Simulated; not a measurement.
# Au4Yb4Mg4, PBE: a self-consistent calculation at fixed positions

Program: an electronic-structure code (development build), plane waves with its own PAW datasets. The cell is strained, with displaced atoms. It was generated, and needn't be a real material.

## Input

Lengths are in Å, energies in eV and positions fractional. Keys for the starting density, mixing and convergence are left out.

```yaml
crystal:
  lattice:
    - [7.234407, 0.016816, -0.052893]
    - [0.009934, 4.354676, 0.004498]
    - [-0.061933, 0.008916, 8.600901]
  atoms:
    - { symbol: Au, position: [0.274867, 0.277329, 0.353785] }
    - { symbol: Au, position: [0.253593, 0.767503, 0.870889] }
    - { symbol: Au, position: [0.768084, 0.245064, 0.131898] }
    - { symbol: Au, position: [0.719146, 0.743876, 0.623967] }
    - { symbol: Yb, position: [0.035157, 0.23459, 0.671038] }
    - { symbol: Yb, position: [0.464185, 0.750224, 0.155388] }
    - { symbol: Yb, position: [0.539853, 0.237526, 0.826976] }
    - { symbol: Yb, position: [0.967538, 0.72848, 0.315717] }
    - { symbol: Mg, position: [0.12651, 0.248319, 0.043688] }
    - { symbol: Mg, position: [0.358978, 0.744135, 0.547906] }
    - { symbol: Mg, position: [0.637837, 0.243421, 0.421002] }
    - { symbol: Mg, position: [0.884037, 0.766874, 0.953166] }
kpoints:
  mp_grid: { grid: [3, 4, 2], shift: [0.0, 0.5, 0.0] }
magnetization:
  spin_polarized: false
scf:
  occupations: { method: fermi_dirac }
  lower_state_search: "off"
hamiltonian:
  pseudopotentials: { kind: paw }
  xc: pbe
basis:
  ecutwfc: 420
```

## Result

- Free energy: -115480.3898 eV per cell, -9623.3658 eV per atom (its zero depends on the PAW datasets)
- Energy extrapolated to zero smearing: -115480.1547 eV per cell
- Valence electrons: 212
- k-points at the start of the run: 12
- Spin: not polarised

Electrons near each atom are the smooth valence density's integral over a sphere (radii in Å: Au 1.40, Yb 1.40, Mg 1.40). The spheres may overlap, only waves up to 11 Å⁻¹ are summed, and the values aren't ionic charges.

| Atom | Electrons |
|---|---|
| Au 1 | 17.93 |
| Au 2 | 17.95 |
| Au 3 | 17.97 |
| Au 4 | 17.90 |
| Yb 5 | 21.99 |
| Yb 6 | 22.04 |
| Yb 7 | 22.02 |
| Yb 8 | 22.03 |
| Mg 9 | 9.11 |
| Mg 10 | 9.05 |
| Mg 11 | 9.09 |
| Mg 12 | 9.07 |

Long-wave Fourier components of the smooth valence density, as its integral over the cell times exp(-iG·r), in electrons:

| h k l | d, Å | Re | Im |
|---|---|---|---|
| 0 0 1 | 8.600 | 4.98 | -2.93 |
| 1 0 0 | 7.234 | -2.71 | -0.60 |
| 1 0 -1 | 5.576 | -12.6 | 0.96 |
| 1 0 1 | 5.497 | -10.6 | -3.86 |
| 0 1 0 | 4.355 | 0.78 | 0.07 |
| 0 0 2 | 4.300 | -22.9 | -2.02 |
| 0 1 1 | 3.888 | 18.1 | 8.59 |
| 0 1 -1 | 3.882 | -8.20 | -6.46 |
| 1 1 0 | 3.738 | 1.64 | -1.01 |
| 1 -1 0 | 3.723 | -3.60 | 3.30 |
| 1 0 -2 | 3.720 | -28.4 | 1.89 |
| 1 0 2 | 3.673 | 23.8 | -2.42 |
| 2 0 0 | 3.617 | 11.0 | 1.24 |
| 1 1 -1 | 3.436 | 13.8 | -4.56 |

This state isn't known to be the ground state.
